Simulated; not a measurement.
# Er2BaRuO5, PBE: a self-consistent calculation at fixed positions

Program: an electronic-structure code (development build), plane waves with its own PAW datasets. The cell is a known structure type with other elements put in, at an estimated volume. It was generated, and needn't be a real material.

## Input

Lengths are in Å, energies in eV and positions fractional. Keys for the starting density, mixing and convergence are left out.

```yaml
crystal:
  lattice:
    - [0.0, 5.86484962, 0.0]
    - [3.83050225, 0.0, 0.0]
    - [1.91525062, 2.9324243, -5.76722148]
  atoms:
    - { symbol: Er, position: [0.2031, 0.2031, 0.5938] }
    - { symbol: Er, position: [0.7969, 0.7969, 0.4062] }
    - { symbol: Ba, position: [0.5, 0.0, 0.0] }
    - { symbol: Ru, position: [0.0, 0.5, 0.0] }
    - { symbol: O, position: [0.3897, 0.6507, 0.6986] }
    - { symbol: O, position: [0.9117, 0.6507, 0.6986] }
    - { symbol: O, position: [0.6103, 0.3493, 0.3014] }
    - { symbol: O, position: [0.0883, 0.3493, 0.3014] }
    - { symbol: O, position: [0.0, 0.0, 0.0] }
kpoints:
  mp_grid: { grid: [4, 5, 3], shift: [0.0, 0.5, 0.0] }
magnetization:
  spin_polarized: true
scf:
  occupations: { method: fermi_dirac }
hamiltonian:
  pseudopotentials: { kind: paw }
  xc: pbe
basis:
  ecutwfc: 420
```

## Result

- Free energy: -38849.5864 eV per cell, -4316.6207 eV per atom (its zero depends on the PAW datasets)
- Energy extrapolated to zero smearing: -38849.4747 eV per cell
- Valence electrons: 100
- k-points at the start of the run: 31
- Spin: collinear
- Total spin moment of the cell: about 5.4 μB

Electrons near each atom are the smooth valence density's integral over a sphere (radii in Å: Er 1.40, Ba 1.40, Ru 1.40, O 0.95). The spheres may overlap, only waves up to 11 Å⁻¹ are summed, and the values aren't ionic charges. The spin moments are the program's own, from other spheres that don't overlap.

| Atom | Electrons | Spin moment, μB |
|---|---|---|
| Er 1 | 20.05 | 2.63 |
| Er 2 | 20.05 | 2.63 |
| Ba 3 | 7.36 | 0.00 |
| Ru 4 | 15.53 | 0.06 |
| O 5 | 5.64 | 0.01 |
| O 6 | 5.64 | 0.01 |
| O 7 | 5.64 | 0.01 |
| O 8 | 5.64 | 0.01 |
| O 9 | 5.85 | 0.02 |

Long-wave Fourier components of the smooth valence density, as its integral over the cell times exp(-iG·r), in electrons:

| h k l | d, Å | Re | Im |
|---|---|---|---|
| 0 0 1 | 5.767 | -12.5 | 0.00 |
| 1 0 0 | 5.228 | 23.8 | 0.00 |
| 1 0 1 | 5.228 | 23.8 | 0.00 |
| 0 1 0 | 3.635 | -3.91 | 0.00 |
| 0 1 1 | 3.635 | -3.90 | 0.00 |
| 1 0 2 | 3.216 | -13.7 | 0.00 |
| 1 0 -1 | 3.216 | -13.7 | 0.00 |
| 1 1 1 | 3.207 | 19.7 | 0.00 |
| 1 -1 0 | 3.207 | 19.7 | 0.00 |
| 2 0 1 | 2.932 | 27.9 | 0.00 |
| 0 0 2 | 2.884 | 13.6 | 0.00 |
| 1 1 2 | 2.803 | -30.4 | 0.00 |
| 1 -1 -1 | 2.803 | -30.4 | 0.00 |
| 1 1 0 | 2.803 | -30.4 | 0.00 |

This state isn't known to be the ground state. An open f shell has many self-consistent states, and a run often ends in a higher one.
